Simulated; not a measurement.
# Pu2S4, PBE: a self-consistent calculation at fixed positions

Program: an electronic-structure code (development build), plane waves with its own PAW datasets. The cell matches entry 2101580 of the Crystallography Open Database, at 1.036 times its volume per atom.

## Input

Lengths are in Å, energies in eV and positions fractional. Keys for the starting density, mixing and convergence are left out.

```yaml
crystal:
  lattice:
    - [3.98996136, 0.0, 0.0]
    - [0.0, 3.98996136, 0.0]
    - [0.0, 0.0, 8.05682788]
  atoms:
    - { symbol: Pu, position: [0.0, 0.0, 0.018], spin: 5, spin_axis: [0.47839, 0.86502, 0.15129] }
    - { symbol: Pu, position: [0.5, 0.5, 0.482], spin: 5, spin_axis: [0.74674, -0.64838, 0.14826] }
    - { symbol: S, position: [0.0, 0.0, 0.385] }
    - { symbol: S, position: [0.5, 0.5, 0.115] }
    - { symbol: S, position: [0.5, 0.0, 0.75] }
    - { symbol: S, position: [0.0, 0.5, 0.75] }
kpoints:
  mp_grid: { grid: [5, 5, 3], shift: [0.5, 0.5, 0.5] }
magnetization:
  noncollinear: true
  spin_orbit: false
scf:
  occupations: { method: methfessel_paxton, width: 0.1553 }
hamiltonian:
  pseudopotentials: { kind: paw }
  xc: pbe
basis:
  ecutwfc: 420
```

## Result

- Free energy: -33760.2559 eV per cell, -5626.7093 eV per atom (its zero depends on the PAW datasets)
- Energy extrapolated to zero smearing: -33760.2553 eV per cell
- Valence electrons: 56
- k-points at the start of the run: 12
- Spin: spinor wavefunctions
- Total spin moment of the cell: about (9.2, 1.6, 2.2) μB

Electrons near each atom are the smooth valence density's integral over a sphere (radii in Å: Pu 1.40, S 1.32). The spheres may overlap, only waves up to 11 Å⁻¹ are summed, and the values aren't ionic charges. The spin moments are the program's own, under a smooth weight round each atom that overlaps its neighbours', so an atom can show some of a neighbour's spin and they needn't add up to the total.

| Atom | Electrons | Spin moment (x, y, z), μB |
|---|---|---|
| Pu 1 | 13.17 | 4.05, 0.72, 0.99 |
| Pu 2 | 13.17 | 4.06, 0.71, 0.99 |
| S 3 | 5.35 | -0.09, -0.02, -0.02 |
| S 4 | 5.35 | -0.09, -0.02, -0.02 |
| S 5 | 5.21 | -0.08, -0.01, -0.02 |
| S 6 | 5.21 | -0.08, -0.01, -0.02 |

Long-wave Fourier components of the smooth valence density, as the integral over the cell of the density times exp(-iG·r), in electrons:

| h k l | d, Å | Re | Im |
|---|---|---|---|
| 0 0 1 | 8.057 | 0.00 | 0.42 |
| 0 0 2 | 4.028 | 13.1 | 0.00 |
| 0 1 1 | 3.575 | 12.9 | 0.00 |
| 0 1 -1 | 3.575 | 12.9 | 0.00 |
| 1 0 1 | 3.575 | 12.9 | 0.00 |
| 1 0 -1 | 3.575 | 12.9 | 0.00 |
| 0 1 2 | 2.835 | 0.00 | 1.72 |
| 0 1 -2 | 2.835 | 0.00 | -1.72 |
| 1 0 2 | 2.835 | 0.00 | 1.72 |
| 1 0 -2 | 2.835 | 0.00 | -1.72 |
| 1 1 0 | 2.821 | 13.8 | 0.00 |
| 1 -1 0 | 2.821 | 13.8 | 0.00 |
| 0 0 3 | 2.686 | 0.00 | -11.7 |
| 1 1 1 | 2.663 | 0.00 | -8.28 |

This state isn't known to be the ground state. An open f shell has many self-consistent states, and a run often ends in a higher one.
